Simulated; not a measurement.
# Cr4Si2O8, PBE +U: a self-consistent calculation at fixed positions

Program: an electronic-structure code (development build), plane waves with its own PAW datasets. The cell matches entry 9006640 of the Crystallography Open Database, at 0.972 times its volume per atom.

## Input

Lengths are in Å, energies in eV and positions fractional. Keys for the starting density, mixing and convergence are left out.

```yaml
crystal:
  lattice:
    - [0.0, 5.52964543, 4.74693397]
    - [2.82323882, 0.0, 4.74693397]
    - [2.82323882, 5.52964543, 0.0]
  atoms:
    - { symbol: Cr, position: [0.48166, 0.48166, 0.76834], spin: 3.0 }
    - { symbol: Cr, position: [0.76834, 0.76834, 0.48166], spin: 3.0 }
    - { symbol: Cr, position: [0.51834, 0.51834, 0.23166], spin: -3.0 }
    - { symbol: Cr, position: [0.23166, 0.23166, 0.51834], spin: -3.0 }
    - { symbol: Si, position: [0.125, 0.125, 0.125] }
    - { symbol: Si, position: [0.875, 0.875, 0.875] }
    - { symbol: O, position: [0.32268, 0.13702, 0.7757] }
    - { symbol: O, position: [0.13702, 0.32268, 0.2646] }
    - { symbol: O, position: [0.2646, 0.7757, 0.13702] }
    - { symbol: O, position: [0.7757, 0.2646, 0.32268] }
    - { symbol: O, position: [0.67732, 0.86298, 0.2243] }
    - { symbol: O, position: [0.86298, 0.67732, 0.7354] }
    - { symbol: O, position: [0.7354, 0.2243, 0.86298] }
    - { symbol: O, position: [0.2243, 0.7354, 0.67732] }
kpoints:
  mp_grid: { grid: [4, 4, 4], shift: [0.0, 0.0, 0.0] }
magnetization:
  spin_polarized: true
scf:
  occupations: { method: fermi_dirac }
hamiltonian:
  pseudopotentials: { kind: paw }
  xc: pbe
  hubbard:
    projectors: all-electron-ortho-atomic
    sites: [{ species: Cr, l: d, u_eff: 5.45 }]
basis:
  ecutwfc: 420
```

## Result

- Free energy: -19321.6988 eV per cell, -1380.1213 eV per atom (its zero depends on the PAW datasets)
- Energy extrapolated to zero smearing: -19321.6988 eV per cell
- Valence electrons: 112
- k-points at the start of the run: 36 (the crystal's symmetry wasn't imposed)
- Spin: collinear
- Total spin moment of the cell: about 0.0 μB

Electrons near each atom are the smooth valence density's integral over a sphere (radii in Å: Cr 1.40, Si 1.40, O 0.95). The spheres may overlap, only waves up to 11 Å⁻¹ are summed, and the values aren't ionic charges. The spin moments are the program's own, from other spheres that don't overlap.

| Atom | Electrons | Spin moment, μB |
|---|---|---|
| Cr 1 | 13.46 | -3.02 |
| Cr 2 | 13.46 | 3.02 |
| Cr 3 | 13.46 | -3.02 |
| Cr 4 | 13.46 | 3.02 |
| Si 5 | 7.62 | 0.00 |
| Si 6 | 7.62 | 0.00 |
| O 7 | 5.91 | -0.03 |
| O 8 | 5.91 | -0.03 |
| O 9 | 5.91 | 0.03 |
| O 10 | 5.91 | 0.03 |
| O 11 | 5.91 | -0.03 |
| O 12 | 5.91 | -0.03 |
| O 13 | 5.91 | 0.03 |
| O 14 | 5.91 | 0.03 |

Long-wave Fourier components of the smooth valence density, as its integral over the cell times exp(-iG·r), in electrons:

| h k l | d, Å | Re | Im |
|---|---|---|---|
| 1 1 1 | 4.444 | 14.0 | 0.00 |
| 0 1 0 | 4.444 | -14.0 | 0.00 |
| 0 0 1 | 4.444 | -14.0 | 0.00 |
| 1 0 0 | 4.444 | -14.0 | 0.00 |
| 2 1 1 | 3.602 | 0.62 | 0.00 |
| 0 1 -1 | 3.602 | -0.62 | 0.00 |
| 1 -1 1 | 2.936 | -0.17 | 0.00 |
| 2 1 2 | 2.936 | 0.17 | 0.00 |
| 1 0 2 | 2.936 | 0.17 | 0.00 |
| 2 0 1 | 2.936 | 0.17 | 0.00 |
| 2 0 2 | 2.765 | -25.8 | 0.00 |
| 1 2 0 | 2.678 | -27.6 | 0.00 |
| 2 1 0 | 2.678 | -27.6 | 0.00 |
| 2 2 1 | 2.678 | -27.6 | 0.00 |

This state isn't known to be the ground state.
